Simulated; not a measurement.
# BiKF6Rb2, r2SCAN: a self-consistent calculation at fixed positions

Program: an electronic-structure code (development build), plane waves with its own PAW datasets. The cell is a known structure type with other elements put in, then strained and with its atoms displaced. It was generated, and needn't be a real material.

## Input

Lengths are in Å, energies in eV and positions fractional. Keys for the starting density, mixing and convergence are left out.

```yaml
crystal:
  lattice:
    - [0.065021, 4.566854, 4.593785]
    - [4.569291, 0.018119, 4.640687]
    - [4.593239, 4.637704, -0.005829]
  atoms:
    - { symbol: Bi, position: [0.019065, 0.975439, 0.003197] }
    - { symbol: K, position: [0.446854, 0.467322, 0.559652] }
    - { symbol: F, position: [0.765373, 0.259159, 0.240396] }
    - { symbol: F, position: [0.216721, 0.797551, 0.23069] }
    - { symbol: F, position: [0.234333, 0.767661, 0.765419] }
    - { symbol: F, position: [0.765022, 0.230332, 0.742605] }
    - { symbol: F, position: [0.260042, 0.213636, 0.754654] }
    - { symbol: F, position: [0.74339, 0.76725, 0.242387] }
    - { symbol: Rb, position: [0.264239, 0.21965, 0.236342] }
    - { symbol: Rb, position: [0.771888, 0.745173, 0.715211] }
kpoints:
  mp_grid: { grid: [4, 4, 4], shift: [0.5, 0.0, 0.0] }
magnetization:
  spin_polarized: false
scf:
  occupations: { method: fermi_dirac }
  lower_state_search: "off"
hamiltonian:
  pseudopotentials: { kind: paw }
  xc: r2scan
basis:
  ecutwfc: 500
```

## Result

- Free energy: -25377.0825 eV per cell, -2537.7083 eV per atom (its zero depends on the PAW datasets)
- Energy extrapolated to zero smearing: -25377.0825 eV per cell
- Valence electrons: 84
- k-points at the start of the run: 32
- Spin: not polarised

Electrons near each atom are the smooth valence density's integral over a sphere (radii in Å: Bi 1.40, K 1.40, F 0.96, Rb 1.40). The spheres may overlap, only waves up to 11 Å⁻¹ are summed, and the values aren't ionic charges.

| Atom | Electrons |
|---|---|
| Bi 1 | 12.94 |
| K 2 | 8.14 |
| F 3 | 6.71 |
| F 4 | 6.80 |
| F 5 | 6.79 |
| F 6 | 6.72 |
| F 7 | 6.78 |
| F 8 | 6.71 |
| Rb 9 | 7.44 |
| Rb 10 | 7.44 |

Long-wave Fourier components of the smooth valence density, as its integral over the cell times exp(-iG·r), in electrons:

| h k l | d, Å | Re | Im |
|---|---|---|---|
| 0 0 1 | 5.335 | 6.01 | 2.24 |
| 1 1 1 | 5.327 | 4.74 | -0.99 |
| 0 1 0 | 5.298 | 10.8 | 0.10 |
| 1 0 0 | 5.226 | 7.53 | -3.33 |
| 1 1 0 | 4.620 | 17.4 | 1.75 |
| 1 0 1 | 4.592 | 18.5 | -4.22 |
| 0 1 1 | 4.548 | 18.2 | -0.75 |
| 0 1 -1 | 3.276 | 11.3 | 4.62 |
| 1 1 2 | 3.264 | 11.3 | 2.14 |
| 1 2 1 | 3.256 | 11.0 | 6.15 |
| 2 1 1 | 3.238 | 10.8 | -0.89 |
| 1 0 -1 | 3.226 | 9.79 | 0.06 |
| 1 -1 0 | 3.200 | 11.4 | -6.79 |
| 1 2 0 | 2.791 | 1.66 | -2.59 |

This state isn't known to be the ground state.
